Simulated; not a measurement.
# Se4Th2, a composed functional: a self-consistent calculation at fixed positions

Program: an electronic-structure code (development build), plane waves with its own PAW datasets. The cell is a known structure type with other elements put in, at an estimated volume. It was generated, and needn't be a real material. It carries a charge of +1 e.

## Input

Lengths are in Å, energies in eV and positions fractional. Keys for the starting density, mixing and convergence are left out.

```yaml
crystal:
  lattice:
    - [4.218108, 0.0, 0.0]
    - [0.0, 4.218108, 0.0]
    - [0.0, 0.0, 8.618493]
  atoms:
    - { symbol: Se, position: [0.0, 0.0, 0.0] }
    - { symbol: Se, position: [0.5, 0.5, 0.0] }
    - { symbol: Se, position: [0.5, 0.0, 0.63] }
    - { symbol: Se, position: [0.0, 0.5, 0.37] }
    - { symbol: Th, position: [0.5, 0.0, 0.27] }
    - { symbol: Th, position: [0.0, 0.5, 0.73] }
kpoints:
  mp_grid: { grid: [4, 4, 2], shift: [0.5, 0.5, 0.0] }
magnetization:
  spin_polarized: false
scf:
  occupations: { method: fermi_dirac }
  lower_state_search: "off"
hamiltonian:
  pseudopotentials: { kind: paw }
  xc: { exchange: { rpw86: 0.6, pbe: 0.4 }, correlation: pbe }
total_charge: 1
basis:
  ecutwfc: 420
```

## Result

- Free energy: -48562.2898 eV per cell, -8093.7150 eV per atom (its zero depends on the PAW datasets)
- Energy extrapolated to zero smearing: -48562.2557 eV per cell
- Valence electrons: 87
- k-points at the start of the run: 6
- Spin: not polarised

Electrons near each atom are the smooth valence density's integral over a sphere (radii in Å: Se 1.40, Th 1.40). The spheres may overlap, only waves up to 11 Å⁻¹ are summed, and the values aren't ionic charges.

| Atom | Electrons |
|---|---|
| Se 1 | 14.95 |
| Se 2 | 14.95 |
| Se 3 | 15.10 |
| Se 4 | 15.10 |
| Th 5 | 8.37 |
| Th 6 | 8.37 |

Long-wave Fourier components of the smooth valence density, as the integral over the cell of the density times exp(-iG·r), in electrons:

| h k l | d, Å | Re | Im |
|---|---|---|---|
| 0 0 1 | 8.618 | 7.03 | 0.00 |
| 0 0 2 | 4.309 | 11.9 | 0.00 |
| 0 1 1 | 3.789 | 0.00 | 7.11 |
| 0 1 -1 | 3.789 | 0.00 | -7.11 |
| 1 0 1 | 3.789 | 0.00 | -7.11 |
| 1 0 -1 | 3.789 | 0.00 | 7.11 |
| 0 1 2 | 3.014 | 0.00 | -20.0 |
| 0 1 -2 | 3.014 | 0.00 | 20.0 |
| 1 0 2 | 3.014 | 0.00 | 20.0 |
| 1 0 -2 | 3.014 | 0.00 | -20.0 |
| 1 1 0 | 2.983 | -7.56 | 0.00 |
| 1 -1 0 | 2.983 | -7.56 | 0.00 |
| 0 0 3 | 2.873 | 39.9 | 0.00 |
| 1 1 1 | 2.819 | 36.0 | 0.00 |

This state isn't known to be the ground state.
